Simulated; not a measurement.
# Os2Si2La, revPBE: a self-consistent calculation at fixed positions

Program: an electronic-structure code (development build), plane waves with its own PAW datasets. The cell is a slab in vacuum. It was generated, and needn't be a real material.

## Input

Lengths are in Å, energies in eV and positions fractional. Keys for the starting density, mixing and convergence are left out.

```yaml
crystal:
  lattice:
    - [4.139197, 0.0, 0.0]
    - [2.065918, -5.373112, 0.0]
    - [0.0, 0.0, 20.48291839]
  atoms:
    - { symbol: Os, position: [0.605489, 0.776797, 0.58502007] }
    - { symbol: Os, position: [0.189528, 0.619909, 0.48315271] }
    - { symbol: Si, position: [0.370932, 0.274998, 0.41497993] }
    - { symbol: Si, position: [0.587074, 0.840886, 0.46150381] }
    - { symbol: La, position: [0.90566, 0.207097, 0.53012049] }
kpoints:
  mp_grid: { grid: [5, 4, 1], shift: [0.5, 0.0, 0.0] }
magnetization:
  spin_polarized: false
scf:
  occupations: { method: fermi_dirac, width: 0.0451 }
  lower_state_search: "off"
hamiltonian:
  pseudopotentials: { kind: paw }
  xc: revpbe
efield:
  axis: 3
  dipole_correction: true
basis:
  ecutwfc: 420
```

## Result

- Free energy: -30316.1103 eV per cell, -6063.2221 eV per atom (its zero depends on the PAW datasets)
- Energy extrapolated to zero smearing: -30316.0810 eV per cell
- Valence electrons: 51
- k-points at the start of the run: 11
- Spin: not polarised

Electrons near each atom are the smooth valence density's integral over a sphere (radii in Å: Os 1.40, Si 1.40, La 1.40). The spheres may overlap, only waves up to 11 Å⁻¹ are summed, and the values aren't ionic charges.

| Atom | Electrons |
|---|---|
| Os 1 | 14.50 |
| Os 2 | 14.85 |
| Si 3 | 3.25 |
| Si 4 | 3.53 |
| La 5 | 8.22 |

Long-wave Fourier components of the smooth valence density, as its integral over the cell times exp(-iG·r), in electrons:

| h k l | d, Å | Re | Im |
|---|---|---|---|
| 0 0 1 | 20.483 | -46.9 | 5.44 |
| 0 0 2 | 10.242 | 36.3 | -8.93 |
| 0 0 3 | 6.828 | -22.8 | 9.31 |
| 0 1 0 | 5.373 | -4.45 | 14.5 |
| 0 1 1 | 5.197 | -0.33 | -10.5 |
| 0 1 -1 | 5.197 | 9.72 | -15.3 |
| 0 0 4 | 5.121 | 10.6 | -6.58 |
| 0 1 2 | 4.758 | 2.39 | 4.62 |
| 0 1 -2 | 4.758 | -13.0 | 13.1 |
| 0 1 3 | 4.222 | -0.83 | 1.61 |
| 0 1 -3 | 4.222 | 12.9 | -8.87 |
| 0 0 5 | 4.097 | -2.28 | 1.80 |
| 1 0 0 | 3.864 | -2.75 | -0.82 |
| 1 1 0 | 3.862 | -2.62 | -0.06 |

This state isn't known to be the ground state.
